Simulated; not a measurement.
# Fe2Li2As2, PBE: a self-consistent calculation at fixed positions

Program: an electronic-structure code (development build), plane waves with its own PAW datasets. The cell is a known structure type with other elements put in, then strained and with its atoms displaced. It was generated, and needn't be a real material.

## Input

Lengths are in Å, energies in eV and positions fractional. Keys for the starting density, mixing and convergence are left out.

```yaml
crystal:
  lattice:
    - [3.674777, -1.5e-05, 0.000961]
    - [-1.5e-05, 3.674206, -0.001371]
    - [0.001568, -0.002237, 5.993325]
  atoms:
    - { symbol: Fe, position: [0.977126, 0.010132, 0.014226] }
    - { symbol: Fe, position: [0.492964, 0.510705, 0.003743] }
    - { symbol: Li, position: [0.489483, 0.975095, 0.765957] }
    - { symbol: Li, position: [0.995185, 0.482183, 0.234286] }
    - { symbol: As, position: [0.487016, 0.981076, 0.23176] }
    - { symbol: As, position: [0.001261, 0.521618, 0.751212] }
kpoints:
  mp_grid: { grid: [5, 5, 3], shift: [0.5, 0.5, 0.0] }
magnetization:
  spin_polarized: false
scf:
  occupations: { method: fermi_dirac }
  lower_state_search: "off"
hamiltonian:
  pseudopotentials: { kind: paw }
  xc: pbe
basis:
  ecutwfc: 420
```

## Result

- Free energy: -19083.6022 eV per cell, -3180.6004 eV per atom (its zero depends on the PAW datasets)
- Energy extrapolated to zero smearing: -19083.5443 eV per cell
- Valence electrons: 68
- k-points at the start of the run: 38
- Spin: not polarised

Electrons near each atom are the smooth valence density's integral over a sphere (radii in Å: Fe 1.40, Li 1.40, As 1.40). The spheres may overlap, only waves up to 11 Å⁻¹ are summed, and the values aren't ionic charges.

| Atom | Electrons |
|---|---|
| Fe 1 | 16.49 |
| Fe 2 | 16.50 |
| Li 3 | 3.52 |
| Li 4 | 3.62 |
| As 5 | 14.67 |
| As 6 | 14.36 |

Long-wave Fourier components of the smooth valence density, as its integral over the cell times exp(-iG·r), in electrons:

| h k l | d, Å | Re | Im |
|---|---|---|---|
| 0 0 1 | 5.993 | 31.3 | -1.56 |
| 1 0 0 | 3.675 | -0.08 | 0.17 |
| 0 1 0 | 3.674 | 0.01 | 3.03 |
| 1 0 1 | 3.134 | -1.70 | 17.0 |
| 0 1 -1 | 3.134 | 1.83 | 17.7 |
| 1 0 -1 | 3.132 | -0.83 | -14.9 |
| 0 1 1 | 3.131 | 0.30 | -17.2 |
| 0 0 2 | 2.997 | -0.74 | -4.73 |
| 1 -1 0 | 2.598 | -0.82 | 2.83 |
| 1 1 0 | 2.598 | -0.32 | -0.54 |
| 1 -1 1 | 2.385 | 19.5 | 2.12 |
| 1 1 -1 | 2.384 | 20.8 | 1.50 |
| 1 1 1 | 2.384 | 15.5 | -0.92 |
| 1 -1 -1 | 2.383 | 16.3 | 4.26 |

This state isn't known to be the ground state.
